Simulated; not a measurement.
# Sb4Lu4Sn4, PBE: a self-consistent calculation at fixed positions

Program: an electronic-structure code (development build), plane waves with its own PAW datasets. The cell is a known structure type with other elements put in, at an estimated volume. It was generated, and needn't be a real material.

## Input

Lengths are in Å, energies in eV and positions fractional. Keys for the starting density, mixing and convergence are left out.

```yaml
crystal:
  lattice:
    - [-5.782101, 0.0, 0.0]
    - [2.89105, 0.0, 10.086443]
    - [2.89105, 5.185162, 0.0]
  atoms:
    - { symbol: Sb, position: [0.54823, 0.09646, 0.25] }
    - { symbol: Sb, position: [0.70177, 0.40354, 0.25] }
    - { symbol: Sb, position: [0.45177, 0.90354, 0.75] }
    - { symbol: Sb, position: [0.29823, 0.59646, 0.75] }
    - { symbol: Lu, position: [0.99921, 0.99842, 0.25] }
    - { symbol: Lu, position: [0.25079, 0.50158, 0.25] }
    - { symbol: Lu, position: [0.00079, 0.00158, 0.75] }
    - { symbol: Lu, position: [0.74921, 0.49842, 0.75] }
    - { symbol: Sn, position: [0.2952, 0.25, 0.5904] }
    - { symbol: Sn, position: [0.9548, 0.25, 0.9096] }
    - { symbol: Sn, position: [0.7048, 0.75, 0.4096] }
    - { symbol: Sn, position: [0.0452, 0.75, 0.0904] }
kpoints:
  mp_grid: { grid: [4, 2, 4], shift: [0.0, 0.0, 0.0] }
magnetization:
  spin_polarized: false
scf:
  occupations: { method: fermi_dirac }
  lower_state_search: "off"
hamiltonian:
  pseudopotentials: { kind: paw }
  xc: pbe
basis:
  ecutwfc: 420
```

## Result

- Free energy: -108967.9904 eV per cell, -9080.6659 eV per atom (its zero depends on the PAW datasets)
- Energy extrapolated to zero smearing: -108967.8490 eV per cell
- Valence electrons: 216
- k-points at the start of the run: 14
- Spin: not polarised

Electrons near each atom are the smooth valence density's integral over a sphere (radii in Å: Sb 1.40, Lu 1.40, Sn 1.40). The spheres may overlap, only waves up to 11 Å⁻¹ are summed, and the values aren't ionic charges.

| Atom | Electrons |
|---|---|
| Sb 1 | 13.11 |
| Sb 2 | 13.11 |
| Sb 3 | 13.11 |
| Sb 4 | 13.11 |
| Lu 5 | 23.09 |
| Lu 6 | 23.09 |
| Lu 7 | 23.09 |
| Lu 8 | 23.09 |
| Sn 9 | 12.26 |
| Sn 10 | 12.25 |
| Sn 11 | 12.26 |
| Sn 12 | 12.25 |

Long-wave Fourier components of the smooth valence density, as its integral over the cell times exp(-iG·r), in electrons:

| h k l | d, Å | Re | Im |
|---|---|---|---|
| 0 2 0 | 5.043 | 57.7 | 0.00 |
| 1 0 -1 | 4.899 | 27.3 | 0.00 |
| 1 0 0 | 4.899 | 27.3 | 0.00 |
| 1 -1 0 | 4.899 | 27.4 | 0.00 |
| 1 -1 -1 | 4.899 | -27.4 | 0.00 |
| 0 1 1 | 4.612 | -2.48 | 0.00 |
| 0 1 -1 | 4.612 | 2.48 | 0.00 |
| 1 1 0 | 4.038 | 30.4 | 0.00 |
| 1 1 -1 | 4.038 | -30.4 | 0.00 |
| 1 -2 0 | 4.038 | 30.5 | 0.00 |
| 1 -2 -1 | 4.038 | 30.5 | 0.00 |
| 1 2 0 | 3.152 | 3.36 | 0.00 |
| 1 2 -1 | 3.152 | 3.36 | 0.00 |
| 1 -3 0 | 3.152 | 3.35 | 0.00 |

This state isn't known to be the ground state.
